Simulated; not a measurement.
# K2MnSe2O6, r2SCAN: a self-consistent calculation at fixed positions

Program: an electronic-structure code (development build), plane waves with its own PAW datasets. The cell is a slab in vacuum. It was generated, and needn't be a real material.

## Input

Lengths are in Å, energies in eV and positions fractional. Keys for the starting density, mixing and convergence are left out.

```yaml
crystal:
  lattice:
    - [7.22884, 0.0, 0.0]
    - [-2.318352, 5.294793, 0.0]
    - [0.0, 0.0, 20.59135479]
  atoms:
    - { symbol: K, position: [0.457298, 0.470004, 0.54576737] }
    - { symbol: K, position: [0.357997, 0.926314, 0.45437197] }
    - { symbol: Mn, position: [0.908997, 0.19705, 0.50016729], spin: 4.5 }
    - { symbol: Se, position: [0.859183, 0.682131, 0.4127946] }
    - { symbol: Se, position: [0.953271, 0.72105, 0.5872054] }
    - { symbol: O, position: [0.62822, 0.059007, 0.56675216] }
    - { symbol: O, position: [0.72879, 0.847976, 0.43916707] }
    - { symbol: O, position: [0.730176, 0.372835, 0.44064817] }
    - { symbol: O, position: [0.184296, 0.340365, 0.43426277] }
    - { symbol: O, position: [0.082719, 0.030501, 0.56172314] }
    - { symbol: O, position: [0.087973, 0.55968, 0.55807114] }
kpoints:
  mp_grid: { grid: [3, 4, 1], shift: [0.0, 0.0, 0.0] }
magnetization:
  spin_polarized: true
scf:
  occupations: { method: fermi_dirac }
hamiltonian:
  pseudopotentials: { kind: paw }
  xc: r2scan
efield:
  axis: 3
  dipole_correction: true
  amplitude: 0.295
basis:
  ecutwfc: 500
```

## Result

- Free energy: -21350.5987 eV per cell, -1940.9635 eV per atom (its zero depends on the PAW datasets)
- Energy extrapolated to zero smearing: -21350.5848 eV per cell
- Valence electrons: 101
- k-points at the start of the run: 7
- Spin: collinear
- Total spin moment of the cell: about 1.0 μB

Electrons near each atom are the smooth valence density's integral over a sphere (radii in Å: K 1.40, Mn 1.40, Se 1.40, O 0.95). The spheres may overlap, only waves up to 11 Å⁻¹ are summed, and the values aren't ionic charges. The spin moments are the program's own, from other spheres that don't overlap.

| Atom | Electrons | Spin moment, μB |
|---|---|---|
| K 1 | 7.79 | -0.01 |
| K 2 | 7.79 | -0.01 |
| Mn 3 | 13.74 | 4.17 |
| Se 4 | 15.98 | -0.09 |
| Se 5 | 15.92 | -0.10 |
| O 6 | 5.33 | -0.88 |
| O 7 | 5.73 | -0.14 |
| O 8 | 5.67 | -0.15 |
| O 9 | 5.35 | -0.82 |
| O 10 | 5.68 | -0.15 |
| O 11 | 5.71 | -0.15 |

Long-wave Fourier components of the smooth valence density, as its integral over the cell times exp(-iG·r), in electrons:

| h k l | d, Å | Re | Im |
|---|---|---|---|
| 0 0 1 | 20.591 | -91.9 | -0.03 |
| 0 0 2 | 10.296 | 67.6 | 0.03 |
| 0 0 3 | 6.864 | -35.0 | -0.02 |
| 1 0 0 | 6.622 | 28.8 | 19.0 |
| 1 0 1 | 6.304 | -20.2 | -13.4 |
| 1 0 -1 | 6.304 | -30.4 | -20.0 |
| 1 0 2 | 5.569 | 7.53 | 4.87 |
| 1 0 -2 | 5.569 | 24.9 | 16.2 |
| 1 -1 0 | 5.300 | 3.57 | -10.1 |
| 0 1 0 | 5.295 | -2.75 | 10.3 |
| 0 0 4 | 5.148 | 3.01 | 0.01 |
| 1 -1 1 | 5.133 | -1.75 | 4.49 |
| 1 -1 -1 | 5.133 | -3.26 | 8.77 |
| 0 1 1 | 5.128 | 1.33 | -5.08 |

This state isn't known to be the ground state.
